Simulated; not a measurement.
# Co2, a composed functional: a self-consistent calculation at fixed positions

Program: an electronic-structure code (development build), plane waves with its own PAW datasets. The cell is a known structure type with other elements put in, then strained and with its atoms displaced. It was generated, and needn't be a real material.

## Input

Lengths are in Å, energies in eV and positions fractional. Keys for the starting density, mixing and convergence are left out.

```yaml
crystal:
  lattice:
    - [2.819755, 0.017202, 0.003897]
    - [0.017202, 2.813579, 0.030192]
    - [0.003897, 0.030192, 2.832157]
  atoms:
    - { symbol: Co, position: [0.016684, 0.956708, 0.024146] }
    - { symbol: Co, position: [0.493079, 0.485335, 0.509764] }
kpoints:
  mp_grid: { grid: [6, 6, 6], shift: [0.0, 0.0, 0.0] }
magnetization:
  spin_polarized: false
scf:
  occupations: { method: cold, width: 0.2016 }
  lower_state_search: "off"
hamiltonian:
  pseudopotentials: { kind: paw }
  xc: { exchange: slater, correlation: lyp }
basis:
  ecutwfc: 420
```

## Result

- Free energy: -10067.2662 eV per cell, -5033.6331 eV per atom (its zero depends on the PAW datasets)
- Energy extrapolated to zero smearing: -10067.2610 eV per cell
- Valence electrons: 34
- k-points at the start of the run: 112
- Spin: not polarised

Electrons near each atom are the smooth valence density's integral over a sphere (radii in Å: Co 1.39). The spheres may overlap, only waves up to 11 Å⁻¹ are summed, and the values aren't ionic charges.

| Atom | Electrons |
|---|---|
| Co 1 | 16.87 |
| Co 2 | 16.87 |

Long-wave Fourier components of the smooth valence density, as its integral over the cell times exp(-iG·r), in electrons:

| h k l | d, Å | Re | Im |
|---|---|---|---|
| 0 0 1 | 2.832 | -0.12 | -1.10 |
| 1 0 0 | 2.820 | -0.06 | -1.81 |
| 0 1 0 | 2.813 | -0.40 | 2.16 |
| 0 1 1 | 2.017 | 19.1 | 1.44 |
| 1 1 0 | 2.004 | 18.8 | 2.87 |
| 1 0 1 | 2.001 | 18.7 | -2.58 |
| 1 0 -1 | 1.996 | 18.9 | 1.44 |
| 1 -1 0 | 1.979 | 18.1 | -3.92 |
| 0 1 -1 | 1.975 | 17.8 | 5.29 |
| 1 1 1 | 1.649 | 0.02 | -0.46 |
| 1 -1 -1 | 1.633 | -0.20 | -1.83 |
| 1 1 -1 | 1.623 | -0.24 | 0.91 |
| 1 -1 1 | 1.612 | -1.00 | -3.02 |
| 0 0 2 | 1.416 | 12.7 | -2.75 |

This state isn't known to be the ground state.
